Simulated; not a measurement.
# PtH4, PBE: a self-consistent calculation at fixed positions

Program: an electronic-structure code (development build), plane waves with its own PAW datasets. The system is an isolated atom, molecule or cluster in a periodic box.

## Input

Lengths are in Å, energies in eV and positions fractional. Keys for the starting density, mixing and convergence are left out.

```yaml
crystal:
  lattice:
    - [13.686706, 0.0, 0.0]
    - [0.0, 13.686706, 0.0]
    - [0.0, 0.0, 13.686706]
  atoms:
    - { symbol: Pt, position: [0.5, 0.5, 0.5] }
    - { symbol: H, position: [0.626059569, 0.5, 0.5] }
    - { symbol: H, position: [0.5, 0.626059569, 0.5] }
    - { symbol: H, position: [0.373940431, 0.5, 0.5] }
    - { symbol: H, position: [0.5, 0.373940431, 0.5] }
kpoints:
  mp_grid: { grid: [1, 1, 1], shift: [0.0, 0.0, 0.0] }
magnetization:
  spin_polarized: false
scf:
  occupations: { method: fermi_dirac, width: 0.0155 }
  lower_state_search: "off"
hamiltonian:
  pseudopotentials: { kind: paw }
  xc: pbe
basis:
  ecutwfc: 420
```

## Result

- Free energy: -12580.3321 eV per cell, -2516.0664 eV per atom (its zero depends on the PAW datasets)
- Energy extrapolated to zero smearing: -12580.3025 eV per cell
- Valence electrons: 22
- k-points at the start of the run: 1
- Spin: not polarised

Electrons near each atom are the smooth valence density's integral over a sphere (radii in Å: Pt 1.40, H 0.66). The spheres may overlap, only waves up to 11 Å⁻¹ are summed, and the values aren't ionic charges.

| Atom | Electrons |
|---|---|
| Pt 1 | 16.95 |
| H 2 | 0.58 |
| H 3 | 0.58 |
| H 4 | 0.58 |
| H 5 | 0.58 |

Long-wave Fourier components of the smooth valence density, as its integral over the cell times exp(-iG·r), in electrons:

| h k l | d, Å | Re | Im |
|---|---|---|---|
| 0 0 1 | 13.687 | -21.4 | 0.00 |
| 0 1 0 | 13.687 | -20.8 | 0.00 |
| 1 0 0 | 13.687 | -20.8 | 0.00 |
| 0 1 1 | 9.678 | 20.3 | 0.00 |
| 0 1 -1 | 9.678 | 20.3 | 0.00 |
| 1 0 1 | 9.678 | 20.3 | 0.00 |
| 1 0 -1 | 9.678 | 20.3 | 0.00 |
| 1 1 0 | 9.678 | 19.7 | 0.00 |
| 1 -1 0 | 9.678 | 19.7 | 0.00 |
| 1 1 1 | 7.902 | -19.2 | 0.00 |
| 1 1 -1 | 7.902 | -19.2 | 0.00 |
| 1 -1 1 | 7.902 | -19.2 | 0.00 |
| 1 -1 -1 | 7.902 | -19.2 | 0.00 |
| 0 0 2 | 6.843 | 19.8 | 0.00 |

This state isn't known to be the ground state.
